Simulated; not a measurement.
# PdCoO2, a composed functional: a self-consistent calculation at fixed positions

Program: an electronic-structure code (development build), plane waves with its own PAW datasets. The cell is strained, with displaced atoms. It was generated, and needn't be a real material.

## Input

Lengths are in Å, energies in eV and positions fractional. Keys for the starting density, mixing and convergence are left out.

```yaml
crystal:
  lattice:
    - [1.437187, 2.47418, -0.022379]
    - [-1.495796, 2.508018, 0.037127]
    - [-0.105123, -1.642895, 5.914223]
  atoms:
    - { symbol: Pd, position: [0.016318, 0.033838, 0.00592] }
    - { symbol: Co, position: [0.527912, 0.480847, 0.502455] }
    - { symbol: O, position: [0.122979, 0.114469, 0.338494] }
    - { symbol: O, position: [0.863331, 0.95151, 0.659885] }
kpoints:
  mp_grid: { grid: [7, 7, 3], shift: [0.5, 0.0, 0.5] }
magnetization:
  spin_polarized: false
scf:
  occupations: { method: fermi_dirac, width: 0.1059 }
  lower_state_search: "off"
hamiltonian:
  pseudopotentials: { kind: paw }
  xc: { exchange: { rpw86: 0.65, rpbe: 0.35 }, correlation: vwn5 }
basis:
  ecutwfc: 420
```

## Result

- Free energy: -13389.1530 eV per cell, -3347.2882 eV per atom (its zero depends on the PAW datasets)
- Energy extrapolated to zero smearing: -13389.1343 eV per cell
- Valence electrons: 47
- k-points at the start of the run: 74
- Spin: not polarised

Electrons near each atom are the smooth valence density's integral over a sphere (radii in Å: Pd 1.40, Co 1.39, O 0.95). The spheres may overlap, only waves up to 11 Å⁻¹ are summed, and the values aren't ionic charges.

| Atom | Electrons |
|---|---|
| Pd 1 | 17.38 |
| Co 2 | 17.86 |
| O 3 | 5.77 |
| O 4 | 5.81 |

Long-wave Fourier components of the smooth valence density, as its integral over the cell times exp(-iG·r), in electrons:

| h k l | d, Å | Re | Im |
|---|---|---|---|
| 0 0 1 | 5.915 | -5.48 | -0.38 |
| 0 0 2 | 2.958 | 20.1 | -1.28 |
| 0 1 0 | 2.540 | 5.12 | -4.89 |
| 1 0 0 | 2.465 | 3.80 | 1.20 |
| 1 1 -1 | 2.465 | 3.32 | -3.10 |
| 1 0 -1 | 2.428 | 22.3 | -2.31 |
| 0 1 -1 | 2.428 | 20.0 | -0.10 |
| 1 1 0 | 2.401 | 21.7 | -3.81 |
| 0 1 1 | 2.250 | 12.9 | 0.21 |
| 1 1 -2 | 2.167 | 11.8 | -1.08 |
| 1 0 1 | 2.149 | 11.6 | -3.40 |
| 1 0 -2 | 2.076 | -8.02 | 1.01 |
| 1 1 1 | 2.044 | -8.39 | -1.03 |
| 0 1 -2 | 2.035 | -7.02 | -1.41 |

This state isn't known to be the ground state.
